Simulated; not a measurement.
# Ni3YbB, r2SCAN: a self-consistent calculation at fixed positions

Program: an electronic-structure code (development build), plane waves with its own PAW datasets. The cell is a known structure type with other elements put in, at an estimated volume. It was generated, and needn't be a real material.

## Input

Lengths are in Å, energies in eV and positions fractional. Keys for the starting density, mixing and convergence are left out.

```yaml
crystal:
  lattice:
    - [3.9215, 0.0, 0.0]
    - [0.0, 3.9215, 0.0]
    - [0.0, 0.0, 3.9215]
  atoms:
    - { symbol: Ni, position: [0.0, 0.5, 0.5] }
    - { symbol: Ni, position: [0.5, 0.0, 0.5] }
    - { symbol: Ni, position: [0.5, 0.5, 0.0] }
    - { symbol: Yb, position: [0.0, 0.0, 0.0] }
    - { symbol: B, position: [0.5, 0.5, 0.5] }
kpoints:
  mp_grid: { grid: [5, 5, 5], shift: [0.0, 0.0, 0.0] }
magnetization:
  spin_polarized: false
scf:
  occupations: { method: fermi_dirac }
  lower_state_search: standard
hamiltonian:
  pseudopotentials: { kind: paw }
  xc: r2scan
basis:
  ecutwfc: 500
```

## Result

- Free energy: -31499.7485 eV per cell, -6299.9497 eV per atom (its zero depends on the PAW datasets)
- Energy extrapolated to zero smearing: -31499.6200 eV per cell
- Valence electrons: 81
- k-points at the start of the run: 10
- Spin: not polarised

Electrons near each atom are the smooth valence density's integral over a sphere (radii in Å: Ni 1.38, Yb 1.40, B 1.15). The spheres may overlap, only waves up to 11 Å⁻¹ are summed, and the values aren't ionic charges.

| Atom | Electrons |
|---|---|
| Ni 1 | 18.07 |
| Ni 2 | 18.07 |
| Ni 3 | 18.07 |
| Yb 4 | 22.24 |
| B 5 | 3.41 |

Long-wave Fourier components of the smooth valence density, as its integral over the cell times exp(-iG·r), in electrons:

| h k l | d, Å | Re | Im |
|---|---|---|---|
| 0 0 1 | 3.921 | 1.72 | 0.00 |
| 0 1 0 | 3.921 | 1.72 | 0.00 |
| 1 0 0 | 3.921 | 1.72 | 0.00 |
| 0 1 1 | 2.773 | 3.74 | 0.00 |
| 0 1 -1 | 2.773 | 3.74 | 0.00 |
| 1 0 1 | 2.773 | 3.74 | 0.00 |
| 1 0 -1 | 2.773 | 3.74 | 0.00 |
| 1 1 0 | 2.773 | 3.74 | 0.00 |
| 1 -1 0 | 2.773 | 3.74 | 0.00 |
| 1 1 1 | 2.264 | 47.2 | 0.00 |
| 1 1 -1 | 2.264 | 47.2 | 0.00 |
| 1 -1 1 | 2.264 | 47.2 | 0.00 |
| 1 -1 -1 | 2.264 | 47.2 | 0.00 |
| 0 0 2 | 1.961 | 42.9 | 0.00 |

This state isn't known to be the ground state.
